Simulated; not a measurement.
# Y2F2Zn2P2, a composed functional: a self-consistent calculation at fixed positions

Program: an electronic-structure code (development build), plane waves with its own PAW datasets. The cell is a known structure type with other elements put in, at an estimated volume. It was generated, and needn't be a real material.

## Input

Lengths are in Å, energies in eV and positions fractional. Keys for the starting density, mixing and convergence are left out.

```yaml
crystal:
  lattice:
    - [3.951355, 0.0, 0.0]
    - [0.0, 3.951355, 0.0]
    - [0.0, 0.0, 8.832152]
  atoms:
    - { symbol: "Y", position: [0.25, 0.25, 0.3424] }
    - { symbol: "Y", position: [0.75, 0.75, 0.6576] }
    - { symbol: F, position: [0.25, 0.75, 0.5] }
    - { symbol: F, position: [0.75, 0.25, 0.5] }
    - { symbol: Zn, position: [0.25, 0.75, 0.0] }
    - { symbol: Zn, position: [0.75, 0.25, 0.0] }
    - { symbol: P, position: [0.75, 0.75, 0.1642] }
    - { symbol: P, position: [0.25, 0.25, 0.8358] }
kpoints:
  mp_grid: { grid: [5, 5, 2], shift: [0.0, 0.0, 0.0] }
magnetization:
  spin_polarized: false
scf:
  occupations: { method: methfessel_paxton, width: 0.0414 }
  lower_state_search: "off"
hamiltonian:
  pseudopotentials: { kind: paw }
  xc: { exchange: r2scan, correlation: pbe }
basis:
  ecutwfc: 500
```

## Result

- Free energy: -17514.8595 eV per cell, -2189.3574 eV per atom (its zero depends on the PAW datasets)
- Energy extrapolated to zero smearing: -17514.8588 eV per cell
- Valence electrons: 70
- k-points at the start of the run: 12
- Spin: not polarised

Electrons near each atom are the smooth valence density's integral over a sphere (radii in Å: Y 1.40, F 0.96, Zn 1.40, P 1.39). The spheres may overlap, only waves up to 11 Å⁻¹ are summed, and the values aren't ionic charges.

| Atom | Electrons |
|---|---|
| Y 1 | 8.74 |
| Y 2 | 8.74 |
| F 3 | 6.79 |
| F 4 | 6.79 |
| Zn 5 | 11.43 |
| Zn 6 | 11.43 |
| P 7 | 4.67 |
| P 8 | 4.67 |

Long-wave Fourier components of the smooth valence density, as its integral over the cell times exp(-iG·r), in electrons:

| h k l | d, Å | Re | Im |
|---|---|---|---|
| 0 0 1 | 8.832 | 3.11 | 0.00 |
| 0 0 2 | 4.416 | 23.3 | 0.00 |
| 0 1 1 | 3.607 | -6.05 | 0.00 |
| 0 1 -1 | 3.607 | 6.05 | 0.00 |
| 1 0 1 | 3.607 | -6.05 | 0.00 |
| 1 0 -1 | 3.607 | 6.05 | 0.00 |
| 0 1 2 | 2.945 | 12.3 | 0.00 |
| 0 1 -2 | 2.945 | -12.3 | 0.00 |
| 1 0 2 | 2.945 | 12.3 | 0.00 |
| 1 0 -2 | 2.945 | -12.3 | 0.00 |
| 0 0 3 | 2.944 | 12.4 | 0.00 |
| 1 1 0 | 2.794 | 14.1 | 0.00 |
| 1 -1 0 | 2.794 | -14.1 | 0.00 |
| 1 1 1 | 2.664 | 9.09 | 0.00 |

This state isn't known to be the ground state.
